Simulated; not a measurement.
# C23, r2SCAN: a self-consistent calculation at fixed positions

Program: an electronic-structure code (development build), plane waves with its own PAW datasets. The cell is a crystal's, with a point defect. It was generated, and needn't be a real material.

## Input

Lengths are in Å, energies in eV and positions fractional. Keys for the starting density, mixing and convergence are left out.

```yaml
crystal:
  lattice:
    - [0.0, 3.60833038, 3.60833038]
    - [3.60833038, 0.0, 3.60833038]
    - [5.41249557, 5.41249557, 0.0]
  atoms:
    - { symbol: C, position: [0.0, 0.0, 0.0] }
    - { symbol: C, position: [0.0, 0.0, 0.333333333] }
    - { symbol: C, position: [0.0, 0.0, 0.666666667] }
    - { symbol: C, position: [0.0, 0.5, 0.0] }
    - { symbol: C, position: [0.0, 0.5, 0.333333333] }
    - { symbol: C, position: [0.0, 0.5, 0.666666667], spin: 0.25 }
    - { symbol: C, position: [0.5, 0.0, 0.0] }
    - { symbol: C, position: [0.5, 0.0, 0.333333333] }
    - { symbol: C, position: [0.5, 0.0, 0.666666667], spin: 0.25 }
    - { symbol: C, position: [0.5, 0.5, 0.0], spin: 0.25 }
    - { symbol: C, position: [0.5, 0.5, 0.333333333] }
    - { symbol: C, position: [0.5, 0.5, 0.666666667], spin: 0.25 }
    - { symbol: C, position: [0.125, 0.125, 0.083333333] }
    - { symbol: C, position: [0.125, 0.125, 0.416666667] }
    - { symbol: C, position: [0.125, 0.125, 0.75] }
    - { symbol: C, position: [0.125, 0.625, 0.083333333] }
    - { symbol: C, position: [0.125, 0.625, 0.416666667] }
    - { symbol: C, position: [0.125, 0.625, 0.75] }
    - { symbol: C, position: [0.625, 0.125, 0.083333333] }
    - { symbol: C, position: [0.625, 0.125, 0.416666667] }
    - { symbol: C, position: [0.625, 0.125, 0.75] }
    - { symbol: C, position: [0.625, 0.625, 0.083333333] }
    - { symbol: C, position: [0.625, 0.625, 0.416666667] }
kpoints:
  mp_grid: { grid: [4, 4, 3], shift: [0.0, 0.0, 0.0] }
magnetization:
  spin_polarized: true
scf:
  occupations: { method: fermi_dirac, width: 0.0303 }
hamiltonian:
  pseudopotentials: { kind: paw }
  xc: r2scan
basis:
  ecutwfc: 500
total_charge: 3
```

## Result

- Free energy: -5813.0139 eV per cell, -252.7397 eV per atom (its zero depends on the PAW datasets)
- Energy extrapolated to zero smearing: -5813.0097 eV per cell
- Valence electrons: 89
- k-points at the start of the run: 17
- Spin: collinear, with every site's spin moment under 0.01 μB

Electrons near each atom are the smooth valence density's integral over a sphere (radii in Å: C 1.06). The spheres may overlap, only waves up to 11 Å⁻¹ are summed, and the values aren't ionic charges.

| Atom | Electrons |
|---|---|
| C 1 | 4.48 |
| C 2 | 4.49 |
| C 3 | 4.50 |
| C 4 | 4.48 |
| C 5 | 4.48 |
| C 6 | 4.02 |
| C 7 | 4.48 |
| C 8 | 4.48 |
| C 9 | 4.02 |
| C 10 | 4.03 |
| C 11 | 4.45 |
| C 12 | 4.02 |
| C 13 | 4.49 |
| C 14 | 4.49 |
| C 15 | 4.48 |
| C 16 | 4.48 |
| C 17 | 4.48 |
| C 18 | 4.48 |
| C 19 | 4.48 |
| C 20 | 4.48 |
| C 21 | 4.48 |
| C 22 | 4.47 |
| C 23 | 4.48 |

Long-wave Fourier components of the smooth valence density, as its integral over the cell times exp(-iG·r), in electrons:

| h k l | d, Å | Re | Im |
|---|---|---|---|
| 0 0 1 | 6.250 | 0.03 | -3.59 |
| 1 1 1 | 4.419 | -3.17 | 0.09 |
| 0 1 1 | 4.167 | 2.11 | 2.15 |
| 1 0 1 | 4.167 | 2.11 | 2.15 |
| 0 1 0 | 4.167 | 2.32 | -2.14 |
| 1 0 0 | 4.167 | 2.32 | -2.14 |
| 1 1 0 | 3.608 | -0.01 | 2.74 |
| 1 1 2 | 3.608 | -0.12 | -2.85 |
| 0 0 2 | 3.125 | 2.57 | 0.21 |
| 0 1 2 | 3.032 | -1.67 | 1.63 |
| 0 1 -1 | 3.032 | -1.66 | -1.74 |
| 1 0 2 | 3.032 | -1.67 | 1.63 |
| 1 0 -1 | 3.032 | -1.66 | -1.74 |
| 1 -1 0 | 2.551 | -1.98 | 0.00 |

This state isn't known to be the ground state.
